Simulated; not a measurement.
# I2Nd2F2, PBEsol +U: a self-consistent calculation at fixed positions

Program: an electronic-structure code (development build), plane waves with its own PAW datasets. The cell is a known structure type with other elements put in, then strained and with its atoms displaced. It was generated, and needn't be a real material.

## Input

Lengths are in Å, energies in eV and positions fractional. Keys for the starting density, mixing and convergence are left out.

```yaml
crystal:
  lattice:
    - [2.370599, 4.134067, 0.000809]
    - [-2.400328, 4.151231, -0.017687]
    - [0.040545, -2.777905, 7.859201]
  atoms:
    - { symbol: I, position: [0.1033, 0.115762, 0.370224] }
    - { symbol: I, position: [0.8946, 0.845739, 0.648598] }
    - { symbol: Nd, position: [0.243397, 0.204341, 0.713215] }
    - { symbol: Nd, position: [0.723084, 0.815513, 0.259623] }
    - { symbol: F, position: [0.386582, 0.355342, 0.122212] }
    - { symbol: F, position: [0.599688, 0.674745, 0.905303] }
  symmetry: { detect: false, time_reversal: true }
kpoints:
  mp_grid: { grid: [5, 5, 3], shift: [0.5, 0.0, 0.0] }
magnetization:
  spin_polarized: true
scf:
  occupations: { method: fermi_dirac }
  lower_state_search: "off"
hamiltonian:
  pseudopotentials: { kind: paw }
  xc: pbesol
  hubbard:
    projectors: all-electron-ortho-atomic
    sites: [{ species: Nd, l: f, u: 7.76, j: 0.93 }]
basis:
  ecutwfc: 420
```

## Result

- Free energy: -30941.4640 eV per cell, -5156.9107 eV per atom (its zero depends on the PAW datasets)
- Energy extrapolated to zero smearing: -30941.4640 eV per cell
- Valence electrons: 76
- k-points at the start of the run: 38
- Spin: collinear
- Total spin moment of the cell: about 8.0 μB

Electrons near each atom are the smooth valence density's integral over a sphere (radii in Å: I 1.40, Nd 1.40, F 0.96). The spheres may overlap, only waves up to 11 Å⁻¹ are summed, and the values aren't ionic charges. The spin moments are the program's own, from other spheres that don't overlap.

| Atom | Electrons | Spin moment, μB |
|---|---|---|
| I 1 | 15.47 | -0.01 |
| I 2 | 15.41 | -0.01 |
| Nd 3 | 11.94 | 3.76 |
| Nd 4 | 11.81 | 3.75 |
| F 5 | 6.62 | -0.01 |
| F 6 | 6.62 | -0.01 |

Long-wave Fourier components of the smooth valence density, as its integral over the cell times exp(-iG·r), in electrons:

| h k l | d, Å | Re | Im |
|---|---|---|---|
| 0 0 1 | 7.853 | -12.8 | -0.03 |
| 1 1 -1 | 4.083 | 6.50 | 3.20 |
| 0 1 0 | 4.078 | 16.1 | 2.25 |
| 1 0 0 | 4.063 | 8.94 | -0.43 |
| 0 0 2 | 3.927 | -18.3 | -2.79 |
| 0 1 -1 | 3.923 | -12.1 | 3.19 |
| 1 1 0 | 3.903 | -16.5 | -0.44 |
| 1 0 -1 | 3.885 | -20.8 | -0.77 |
| 1 1 -2 | 3.395 | -17.9 | -8.86 |
| 1 0 1 | 3.384 | -18.5 | 4.61 |
| 0 1 1 | 3.377 | -19.8 | 0.95 |
| 0 1 -2 | 3.127 | -10.0 | -3.48 |
| 1 1 1 | 3.105 | -4.69 | -1.29 |
| 1 0 -2 | 3.095 | -5.36 | -1.14 |

This state isn't known to be the ground state. An open f shell has many self-consistent states, and a run often ends in a higher one.
